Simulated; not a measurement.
# Sr2Se2, a composed functional: a self-consistent calculation at fixed positions

Program: an electronic-structure code (development build), plane waves with its own PAW datasets. The cell is strained, with displaced atoms. It was generated, and needn't be a real material.

## Input

Lengths are in Å, energies in eV and positions fractional. Keys for the starting density, mixing and convergence are left out.

```yaml
crystal:
  lattice:
    - [-3.163957, -0.00521, 3.168763]
    - [3.129692, 0.003329, 3.134498]
    - [0.008539, 6.329724, -0.001881]
  atoms:
    - { symbol: Sr, position: [0.987509, 0.022637, 0.969735] }
    - { symbol: Sr, position: [0.484273, 0.465551, 0.501579] }
    - { symbol: Se, position: [0.005154, 0.019786, 0.5032] }
    - { symbol: Se, position: [0.48976, 0.514504, 0.014688] }
kpoints:
  mp_grid: { grid: [4, 4, 3], shift: [0.5, 0.5, 0.0] }
magnetization:
  spin_polarized: false
scf:
  occupations: { method: methfessel_paxton, width: 0.0129 }
  lower_state_search: "off"
hamiltonian:
  pseudopotentials: { kind: paw }
  xc:
    exchange: { pbe: { weight: 1.0, kappa: 1.263, mu: 0.2207 } }
    correlation: { pbe: { weight: 1.0, beta: 0.0879 } }
basis:
  ecutwfc: 420
```

## Result

- Free energy: -18034.9558 eV per cell, -4508.7389 eV per atom (its zero depends on the PAW datasets)
- Energy extrapolated to zero smearing: -18034.9558 eV per cell
- Valence electrons: 52
- k-points at the start of the run: 24
- Spin: not polarised

Electrons near each atom are the smooth valence density's integral over a sphere (radii in Å: Sr 1.40, Se 1.40). The spheres may overlap, only waves up to 11 Å⁻¹ are summed, and the values aren't ionic charges.

| Atom | Electrons |
|---|---|
| Sr 1 | 8.03 |
| Sr 2 | 8.03 |
| Se 3 | 15.13 |
| Se 4 | 15.09 |

Long-wave Fourier components of the smooth valence density, as the integral over the cell of the density times exp(-iG·r), in electrons:

| h k l | d, Å | Re | Im |
|---|---|---|---|
| 0 0 1 | 6.330 | -0.20 | 0.53 |
| 1 0 0 | 4.478 | 0.04 | -1.44 |
| 0 1 0 | 4.429 | 0.04 | -2.82 |
| 1 0 -1 | 3.660 | -13.2 | -1.80 |
| 1 0 1 | 3.652 | -13.5 | 3.02 |
| 0 1 1 | 3.632 | -13.1 | 5.46 |
| 0 1 -1 | 3.627 | -13.7 | 0.69 |
| 0 0 2 | 3.165 | 32.0 | -0.84 |
| 1 1 0 | 3.151 | 32.0 | -0.89 |
| 1 -1 0 | 3.147 | 32.1 | 3.29 |
| 1 1 -1 | 2.822 | 0.15 | -0.35 |
| 1 -1 -1 | 2.821 | -0.24 | 1.94 |
| 1 1 1 | 2.821 | 0.25 | -0.10 |
| 1 -1 1 | 2.815 | -0.33 | 2.18 |

This state isn't known to be the ground state.
